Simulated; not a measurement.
# Ce2Ag2As2, a composed functional: a self-consistent calculation at fixed positions

Program: an electronic-structure code (development build), plane waves with its own PAW datasets. The cell is a known structure type with other elements put in, at an estimated volume. It was generated, and needn't be a real material.

## Input

Lengths are in Å, energies in eV and positions fractional. Keys for the starting density, mixing and convergence are left out.

```yaml
crystal:
  lattice:
    - [4.5265254, 0.0, 0.0]
    - [-2.2632627, 3.92008658, 0.0]
    - [0.0, 0.0, 8.28646872]
  atoms:
    - { symbol: Ce, position: [0.0, 0.0, 0.0] }
    - { symbol: Ce, position: [0.0, 0.0, 0.5] }
    - { symbol: Ag, position: [0.3333, 0.6667, 0.75] }
    - { symbol: Ag, position: [0.6666, 0.3333, 0.25] }
    - { symbol: As, position: [0.3333, 0.6667, 0.25] }
    - { symbol: As, position: [0.6666, 0.3333, 0.75] }
kpoints:
  mp_grid: { grid: [5, 5, 2], shift: [0.0, 0.0, 0.0] }
magnetization:
  spin_polarized: false
scf:
  occupations: { method: fermi_dirac, width: 0.1205 }
  lower_state_search: "off"
hamiltonian:
  pseudopotentials: { kind: paw }
  xc: { exchange: { b88: 0.78, slater: 0.22 }, correlation: pbe }
basis:
  ecutwfc: 420
```

## Result

- Free energy: -37891.3844 eV per cell, -6315.2307 eV per atom (its zero depends on the PAW datasets)
- Energy extrapolated to zero smearing: -37890.9532 eV per cell
- Valence electrons: 92
- k-points at the start of the run: 18
- Spin: not polarised

Electrons near each atom are the smooth valence density's integral over a sphere (radii in Å: Ce 1.40, Ag 1.40, As 1.40). The spheres may overlap, only waves up to 11 Å⁻¹ are summed, and the values aren't ionic charges.

| Atom | Electrons |
|---|---|
| Ce 1 | 9.23 |
| Ce 2 | 9.23 |
| Ag 3 | 18.19 |
| Ag 4 | 18.19 |
| As 5 | 14.09 |
| As 6 | 14.09 |

Long-wave Fourier components of the smooth valence density, as its integral over the cell times exp(-iG·r), in electrons:

| h k l | d, Å | Re | Im |
|---|---|---|---|
| 0 0 2 | 4.143 | -40.2 | 0.00 |
| 0 1 0 | 3.920 | -13.4 | 0.00 |
| 1 0 0 | 3.920 | -13.4 | -0.01 |
| 1 -1 0 | 3.920 | -13.4 | -0.01 |
| 0 1 1 | 3.544 | -5.03 | 0.00 |
| 0 1 -1 | 3.544 | 5.03 | 0.00 |
| 1 0 1 | 3.544 | 5.03 | 0.00 |
| 1 0 -1 | 3.544 | -5.03 | 0.00 |
| 1 -1 1 | 3.544 | -5.03 | 0.00 |
| 1 -1 -1 | 3.544 | 5.03 | 0.00 |
| 0 1 2 | 2.848 | 30.0 | 0.00 |
| 0 1 -2 | 2.848 | 30.0 | 0.00 |
| 1 0 2 | 2.848 | 30.1 | 0.01 |
| 1 0 -2 | 2.848 | 30.1 | 0.01 |

This state isn't known to be the ground state.
